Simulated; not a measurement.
# LiBiO6, r2SCAN: a self-consistent calculation at fixed positions

Program: an electronic-structure code (development build), plane waves with its own PAW datasets. The cell is a known structure type with other elements put in, then strained and with its atoms displaced. It was generated, and needn't be a real material.

## Input

Lengths are in Å, energies in eV and positions fractional. Keys for the starting density, mixing and convergence are left out.

```yaml
crystal:
  lattice:
    - [4.839648, -0.01279, 0.003817]
    - [-2.4309, 4.204165, -0.005036]
    - [0.01082, -2.801761, 4.351139]
  atoms:
    - { symbol: Li, position: [0.505703, 0.998647, 0.482016] }
    - { symbol: Bi, position: [0.025484, 0.023292, 0.001311] }
    - { symbol: O, position: [0.393147, 0.201118, 0.271263] }
    - { symbol: O, position: [0.051117, 0.422591, 0.223328] }
    - { symbol: O, position: [0.806217, 0.837194, 0.232667] }
    - { symbol: O, position: [0.565681, 0.751309, 0.746097] }
    - { symbol: O, position: [0.960492, 0.5956, 0.771409] }
    - { symbol: O, position: [0.214762, 0.138087, 0.755329] }
kpoints:
  mp_grid: { grid: [5, 5, 4], shift: [0.5, 0.5, 0.5] }
magnetization:
  spin_polarized: false
scf:
  occupations: { method: fermi_dirac, width: 0.0247 }
  lower_state_search: "off"
hamiltonian:
  pseudopotentials: { kind: paw }
  xc: r2scan
basis:
  ecutwfc: 500
```

## Result

- Free energy: -15999.2009 eV per cell, -1999.9001 eV per atom (its zero depends on the PAW datasets)
- Energy extrapolated to zero smearing: -15999.1876 eV per cell
- Valence electrons: 54
- k-points at the start of the run: 50
- Spin: not polarised

Electrons near each atom are the smooth valence density's integral over a sphere (radii in Å: Li 1.40, Bi 1.40, O 0.95). The spheres may overlap, only waves up to 11 Å⁻¹ are summed, and the values aren't ionic charges.

| Atom | Electrons |
|---|---|
| Li 1 | 3.01 |
| Bi 2 | 16.24 |
| O 3 | 5.64 |
| O 4 | 5.84 |
| O 5 | 5.55 |
| O 6 | 5.42 |
| O 7 | 5.76 |
| O 8 | 5.76 |

Long-wave Fourier components of the smooth valence density, as its integral over the cell times exp(-iG·r), in electrons:

| h k l | d, Å | Re | Im |
|---|---|---|---|
| 0 0 1 | 4.349 | 9.71 | -0.29 |
| 0 1 -1 | 3.998 | 13.3 | 0.22 |
| 1 -1 0 | 3.998 | 14.0 | -1.67 |
| 1 0 0 | 3.984 | 11.6 | -3.22 |
| 1 -1 1 | 3.536 | 11.7 | 0.51 |
| 0 1 0 | 3.528 | 9.63 | -0.23 |
| 1 0 -1 | 3.521 | 11.3 | 0.07 |
| 0 1 -2 | 2.578 | 7.81 | -2.39 |
| 1 -1 -1 | 2.574 | 6.52 | 0.19 |
| 1 0 1 | 2.573 | 11.2 | -1.34 |
| 1 -2 1 | 2.428 | -2.07 | 0.59 |
| 2 -1 0 | 2.420 | -1.87 | -1.63 |
| 1 1 -1 | 2.417 | -2.92 | -3.61 |
| 1 -1 2 | 2.219 | 2.05 | 0.61 |

This state isn't known to be the ground state.
